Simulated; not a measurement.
# F10Ag2Si2, PBE: a self-consistent calculation at fixed positions

Program: an electronic-structure code (development build), plane waves with its own PAW datasets. The cell is a known structure type with other elements put in, at an estimated volume. It was generated, and needn't be a real material.

## Input

Lengths are in Å, energies in eV and positions fractional. Keys for the starting density, mixing and convergence are left out.

```yaml
crystal:
  lattice:
    - [6.918094, 0.0, 0.0]
    - [0.0, 6.918094, 0.0]
    - [0.0, 0.0, 4.142492]
  atoms:
    - { symbol: F, position: [0.3136, 0.5914, 0.1984] }
    - { symbol: F, position: [0.9086, 0.3136, 0.1984] }
    - { symbol: F, position: [0.1864, 0.9086, 0.1984] }
    - { symbol: F, position: [0.5914, 0.1864, 0.1984] }
    - { symbol: F, position: [0.6864, 0.4086, 0.8016] }
    - { symbol: F, position: [0.0914, 0.6864, 0.8016] }
    - { symbol: F, position: [0.8136, 0.0914, 0.8016] }
    - { symbol: F, position: [0.4086, 0.8136, 0.8016] }
    - { symbol: F, position: [0.25, 0.25, 0.6934] }
    - { symbol: F, position: [0.75, 0.75, 0.3066] }
    - { symbol: Ag, position: [0.25, 0.25, 0.19236] }
    - { symbol: Ag, position: [0.75, 0.75, 0.80764] }
    - { symbol: Si, position: [0.25, 0.75, 0.0] }
    - { symbol: Si, position: [0.75, 0.25, 0.0] }
kpoints:
  mp_grid: { grid: [3, 3, 4], shift: [0.5, 0.5, 0.0] }
magnetization:
  spin_polarized: false
scf:
  occupations: { method: fermi_dirac }
  lower_state_search: "off"
hamiltonian:
  pseudopotentials: { kind: paw }
  xc: pbe
basis:
  ecutwfc: 420
```

## Result

- Free energy: -24536.9873 eV per cell, -1752.6420 eV per atom (its zero depends on the PAW datasets)
- Energy extrapolated to zero smearing: -24536.9873 eV per cell
- Valence electrons: 116
- k-points at the start of the run: 9
- Spin: not polarised

Electrons near each atom are the smooth valence density's integral over a sphere (radii in Å: F 0.96, Ag 1.40, Si 1.40). The spheres may overlap, only waves up to 11 Å⁻¹ are summed, and the values aren't ionic charges.

| Atom | Electrons |
|---|---|
| F 1 | 6.93 |
| F 2 | 6.93 |
| F 3 | 6.93 |
| F 4 | 6.93 |
| F 5 | 6.93 |
| F 6 | 6.93 |
| F 7 | 6.93 |
| F 8 | 6.93 |
| F 9 | 6.72 |
| F 10 | 6.72 |
| Ag 11 | 18.13 |
| Ag 12 | 18.13 |
| Si 13 | 12.44 |
| Si 14 | 12.44 |

Long-wave Fourier components of the smooth valence density, as its integral over the cell times exp(-iG·r), in electrons:

| h k l | d, Å | Re | Im |
|---|---|---|---|
| 1 1 0 | 4.892 | -15.3 | 0.00 |
| 1 -1 0 | 4.892 | 15.3 | 0.00 |
| 0 0 1 | 4.143 | 25.5 | 0.00 |
| 0 1 1 | 3.554 | -23.6 | 0.00 |
| 0 1 -1 | 3.554 | 23.6 | 0.00 |
| 1 0 1 | 3.554 | -23.6 | 0.00 |
| 1 0 -1 | 3.554 | 23.6 | 0.00 |
| 0 2 0 | 3.459 | -48.9 | 0.00 |
| 2 0 0 | 3.459 | -48.9 | 0.00 |
| 1 1 1 | 3.161 | 3.91 | 0.00 |
| 1 1 -1 | 3.161 | 3.91 | 0.00 |
| 1 -1 1 | 3.161 | -3.91 | 0.00 |
| 1 -1 -1 | 3.161 | -3.91 | 0.00 |
| 0 2 1 | 2.655 | -7.89 | 0.00 |

This state isn't known to be the ground state.
